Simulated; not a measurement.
# Na2As4In2K4, PBE: a self-consistent calculation at fixed positions

Program: an electronic-structure code (development build), plane waves with its own PAW datasets. The cell is strained, with displaced atoms. It was generated, and needn't be a real material.

## Input

Lengths are in Å, energies in eV and positions fractional. Keys for the starting density, mixing and convergence are left out.

```yaml
crystal:
  lattice:
    - [-0.036771, -0.041813, 6.822072]
    - [6.754892, -0.018437, -0.036706]
    - [3.375017, 7.750344, -3.47651]
  atoms:
    - { symbol: Na, position: [0.257438, 0.031498, 0.006406] }
    - { symbol: Na, position: [0.765104, 0.99472, 0.00838] }
    - { symbol: As, position: [0.595594, 0.570808, 0.229378] }
    - { symbol: As, position: [0.366978, 0.362414, 0.784194] }
    - { symbol: As, position: [0.907173, 0.803866, 0.791041] }
    - { symbol: As, position: [0.118375, 0.188892, 0.200565] }
    - { symbol: In, position: [0.786284, 0.559549, 0.006386] }
    - { symbol: In, position: [0.224729, 0.545106, 0.995458] }
    - { symbol: K, position: [0.821375, 0.415126, 0.668886] }
    - { symbol: K, position: [0.155023, 0.611695, 0.366681] }
    - { symbol: K, position: [0.680274, 0.068388, 0.370945] }
    - { symbol: K, position: [0.303683, 0.935648, 0.644974] }
kpoints:
  mp_grid: { grid: [3, 3, 3], shift: [0.0, 0.0, 0.0] }
magnetization:
  spin_polarized: false
scf:
  occupations: { method: fermi_dirac }
  lower_state_search: "off"
hamiltonian:
  pseudopotentials: { kind: paw }
  xc: pbe
basis:
  ecutwfc: 420
```

## Result

- Free energy: -39748.2409 eV per cell, -3312.3534 eV per atom (its zero depends on the PAW datasets)
- Energy extrapolated to zero smearing: -39748.2332 eV per cell
- Valence electrons: 140
- k-points at the start of the run: 14
- Spin: not polarised

Electrons near each atom are the smooth valence density's integral over a sphere (radii in Å: Na 1.40, As 1.40, In 1.40, K 1.40). The spheres may overlap, only waves up to 11 Å⁻¹ are summed, and the values aren't ionic charges.

| Atom | Electrons |
|---|---|
| Na 1 | 8.37 |
| Na 2 | 8.30 |
| As 3 | 13.96 |
| As 4 | 13.91 |
| As 5 | 14.25 |
| As 6 | 14.00 |
| In 7 | 11.47 |
| In 8 | 11.58 |
| K 9 | 7.86 |
| K 10 | 7.85 |
| K 11 | 7.84 |
| K 12 | 7.83 |

Long-wave Fourier components of the smooth valence density, as the integral over the cell of the density times exp(-iG·r), in electrons:

| h k l | d, Å | Re | Im |
|---|---|---|---|
| 0 0 1 | 7.738 | 33.5 | 0.68 |
| 1 0 -1 | 6.270 | 4.12 | -5.32 |
| 1 0 0 | 6.214 | 7.43 | -4.14 |
| 0 1 0 | 6.203 | -15.1 | 2.21 |
| 0 1 1 | 6.178 | -13.7 | 4.17 |
| 1 -1 -1 | 4.826 | 0.99 | 0.55 |
| 1 1 0 | 4.774 | -7.06 | 3.94 |
| 1 0 -2 | 4.139 | 6.34 | 1.55 |
| 0 1 -1 | 4.111 | 0.33 | 0.92 |
| 1 -1 -2 | 4.104 | -27.6 | 8.48 |
| 1 0 1 | 4.090 | 7.70 | 1.69 |
| 0 1 2 | 4.089 | 0.48 | 5.81 |
| 1 -1 0 | 4.086 | 23.5 | -7.44 |
| 1 1 -1 | 4.086 | 16.9 | 6.47 |

This state isn't known to be the ground state.
